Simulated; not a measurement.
# SbBa2O6Nd, a composed functional: a self-consistent calculation at fixed positions

Program: an electronic-structure code (development build), plane waves with its own PAW datasets. The cell is a slab in vacuum. It was generated, and needn't be a real material.

## Input

Lengths are in Å, energies in eV and positions fractional. Keys for the starting density, mixing and convergence are left out.

```yaml
crystal:
  lattice:
    - [6.024703, 0.0, 0.0]
    - [2.974481, -5.22977, 0.0]
    - [0.0, 0.0, 13.437543]
  atoms:
    - { symbol: Sb, position: [0.218499, 0.189757, 0.228882] }
    - { symbol: Ba, position: [0.565568, 0.53072, 0.330501] }
    - { symbol: Ba, position: [0.854074, 0.88808, 0.141164] }
    - { symbol: O, position: [0.372768, 0.357891, 0.140715] }
    - { symbol: O, position: [0.534129, 0.030342, 0.315863] }
    - { symbol: O, position: [0.068252, 0.060414, 0.324309] }
    - { symbol: O, position: [0.893673, 0.369717, 0.160906] }
    - { symbol: O, position: [0.052837, 0.515661, 0.315626] }
    - { symbol: O, position: [0.353932, 0.914872, 0.144926] }
    - { symbol: Nd, position: [0.514784, 0.550046, 0.037898], spin: 3.0 }
kpoints:
  mp_grid: { grid: [4, 4, 1], shift: [0.0, 0.0, 0.0] }
magnetization:
  spin_polarized: true
scf:
  occupations: { method: methfessel_paxton, width: 0.0209 }
hamiltonian:
  pseudopotentials: { kind: paw }
  xc: { exchange: rpw86, correlation: pbe }
basis:
  ecutwfc: 420
```

## Result

- Free energy: -29378.3692 eV per cell, -2937.8369 eV per atom (its zero depends on the PAW datasets)
- Energy extrapolated to zero smearing: -29378.3692 eV per cell
- Valence electrons: 85
- k-points at the start of the run: 10
- Spin: collinear
- Total spin moment of the cell: about 3.0 μB

Electrons near each atom are the smooth valence density's integral over a sphere (radii in Å: Sb 1.40, Ba 1.40, O 0.95, Nd 1.40). The spheres may overlap, only waves up to 11 Å⁻¹ are summed, and the values aren't ionic charges. The spin moments are the program's own, from other spheres that don't overlap.

| Atom | Electrons | Spin moment, μB |
|---|---|---|
| Sb 1 | 14.19 | 0.00 |
| Ba 2 | 7.28 | 0.00 |
| Ba 3 | 7.32 | 0.02 |
| O 4 | 5.68 | -0.04 |
| O 5 | 5.56 | -0.18 |
| O 6 | 5.58 | -0.29 |
| O 7 | 5.69 | -0.02 |
| O 8 | 5.51 | -0.36 |
| O 9 | 5.78 | -0.02 |
| Nd 10 | 11.60 | 3.22 |

Long-wave Fourier components of the smooth valence density, as its integral over the cell times exp(-iG·r), in electrons:

| h k l | d, Å | Re | Im |
|---|---|---|---|
| 0 0 1 | 13.438 | 19.1 | -63.7 |
| 0 0 2 | 6.719 | -24.4 | -13.1 |
| 1 0 0 | 5.237 | -7.84 | -10.9 |
| 0 1 0 | 5.230 | -4.10 | -10.6 |
| 1 1 0 | 5.204 | -3.78 | -12.8 |
| 1 0 1 | 4.880 | -19.9 | -0.99 |
| 1 0 -1 | 4.880 | 2.52 | -0.57 |
| 0 1 1 | 4.874 | -19.0 | -1.25 |
| 0 1 -1 | 4.874 | 6.15 | 4.19 |
| 1 1 1 | 4.853 | -3.41 | 8.47 |
| 1 1 -1 | 4.853 | 15.9 | -12.4 |
| 0 0 3 | 4.479 | 4.12 | 0.41 |
| 1 0 2 | 4.130 | -13.6 | 13.8 |
| 1 0 -2 | 4.130 | -8.33 | 7.73 |

This state isn't known to be the ground state. An open f shell has many self-consistent states, and a run often ends in a higher one.
